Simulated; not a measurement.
# Au4Rb4I12Cl, r2SCAN: a self-consistent calculation at fixed positions

Program: an electronic-structure code (development build), plane waves with its own PAW datasets. The cell is a crystal's, with a point defect. It was generated, and needn't be a real material.

## Input

Lengths are in Å, energies in eV and positions fractional. Keys for the starting density, mixing and convergence are left out.

```yaml
crystal:
  lattice:
    - [3.41857, 12.071639, 5.988082]
    - [3.421902, -4.025176, 5.988793]
    - [8.852571, -0.001833, 0.000134]
  atoms:
    - { symbol: Au, position: [0.982495, 0.980857, 0.043653] }
    - { symbol: Au, position: [0.491615, 0.478868, 0.99919] }
    - { symbol: Au, position: [0.266907, 0.753529, 0.485494] }
    - { symbol: Au, position: [0.743701, 0.239018, 0.516193] }
    - { symbol: Rb, position: [0.347516, 0.100914, 0.787181] }
    - { symbol: Rb, position: [0.876473, 0.555766, 0.823906] }
    - { symbol: Rb, position: [0.143089, 0.364354, 0.241295] }
    - { symbol: Rb, position: [0.638128, 0.915593, 0.240795] }
    - { symbol: I, position: [0.139883, 0.931847, 0.177339] }
    - { symbol: I, position: [0.61912, 0.46065, 0.154111] }
    - { symbol: I, position: [0.081553, 0.826644, 0.820259] }
    - { symbol: I, position: [0.586459, 0.330186, 0.829862] }
    - { symbol: I, position: [0.3595, 0.577787, 0.810967] }
    - { symbol: I, position: [0.867557, 0.058396, 0.862942] }
    - { symbol: I, position: [0.410521, 0.684064, 0.163913] }
    - { symbol: I, position: [0.89974, 0.165411, 0.180551] }
    - { symbol: I, position: [0.351979, 0.094624, 0.369849] }
    - { symbol: I, position: [0.870829, 0.547595, 0.35297] }
    - { symbol: I, position: [0.140733, 0.448269, 0.647032] }
    - { symbol: I, position: [0.646481, 0.958724, 0.623978] }
    - { symbol: Cl, position: [0.520794, 0.477881, 0.603605] }
kpoints:
  mp_grid: { grid: [2, 3, 3], shift: [0.5, 0.5, 0.0] }
magnetization:
  spin_polarized: false
scf:
  occupations: { method: gaussian, width: 0.0116 }
  lower_state_search: "off"
hamiltonian:
  pseudopotentials: { kind: paw }
  xc: r2scan
basis:
  ecutwfc: 500
```

## Result

- Free energy: -157196.8760 eV per cell, -7485.5655 eV per atom (its zero depends on the PAW datasets)
- Energy extrapolated to zero smearing: -157196.8743 eV per cell
- Valence electrons: 323
- k-points at the start of the run: 9
- Spin: not polarised

Electrons near each atom are the smooth valence density's integral over a sphere (radii in Å: Au 1.40, Rb 1.40, I 1.40, Cl 1.28). The spheres may overlap, only waves up to 11 Å⁻¹ are summed, and the values aren't ionic charges.

| Atom | Electrons |
|---|---|
| Au 1 | 18.08 |
| Au 2 | 18.11 |
| Au 3 | 17.80 |
| Au 4 | 18.07 |
| Rb 5 | 7.44 |
| Rb 6 | 7.45 |
| Rb 7 | 7.43 |
| Rb 8 | 7.44 |
| I 9 | 15.10 |
| I 10 | 15.20 |
| I 11 | 15.07 |
| I 12 | 15.24 |
| I 13 | 15.13 |
| I 14 | 15.21 |
| I 15 | 15.08 |
| I 16 | 15.23 |
| I 17 | 15.12 |
| I 18 | 15.12 |
| I 19 | 15.13 |
| I 20 | 15.34 |
| Cl 21 | 6.32 |

Long-wave Fourier components of the smooth valence density, as the integral over the cell of the density times exp(-iG·r), in electrons:

| h k l | d, Å | Re | Im |
|---|---|---|---|
| 1 0 0 | 13.360 | -7.74 | -0.80 |
| 0 0 1 | 7.687 | 20.1 | -2.41 |
| 1 0 1 | 7.637 | 8.00 | -3.16 |
| 0 1 0 | 7.153 | -4.45 | -4.33 |
| 0 1 1 | 7.019 | 3.52 | -8.13 |
| 1 -1 0 | 6.681 | 0.06 | 0.27 |
| 2 0 0 | 6.680 | 8.18 | 7.98 |
| 1 1 1 | 6.557 | 10.8 | 4.40 |
| 1 1 0 | 5.989 | 97.1 | 8.84 |
| 1 0 -1 | 5.986 | 7.23 | 12.7 |
| 1 -1 -1 | 5.919 | 89.0 | 2.88 |
| 2 0 1 | 5.916 | 92.7 | 9.13 |
| 2 -1 0 | 5.236 | -12.8 | -1.45 |
| 2 1 1 | 5.170 | 4.13 | -0.89 |

This state isn't known to be the ground state.
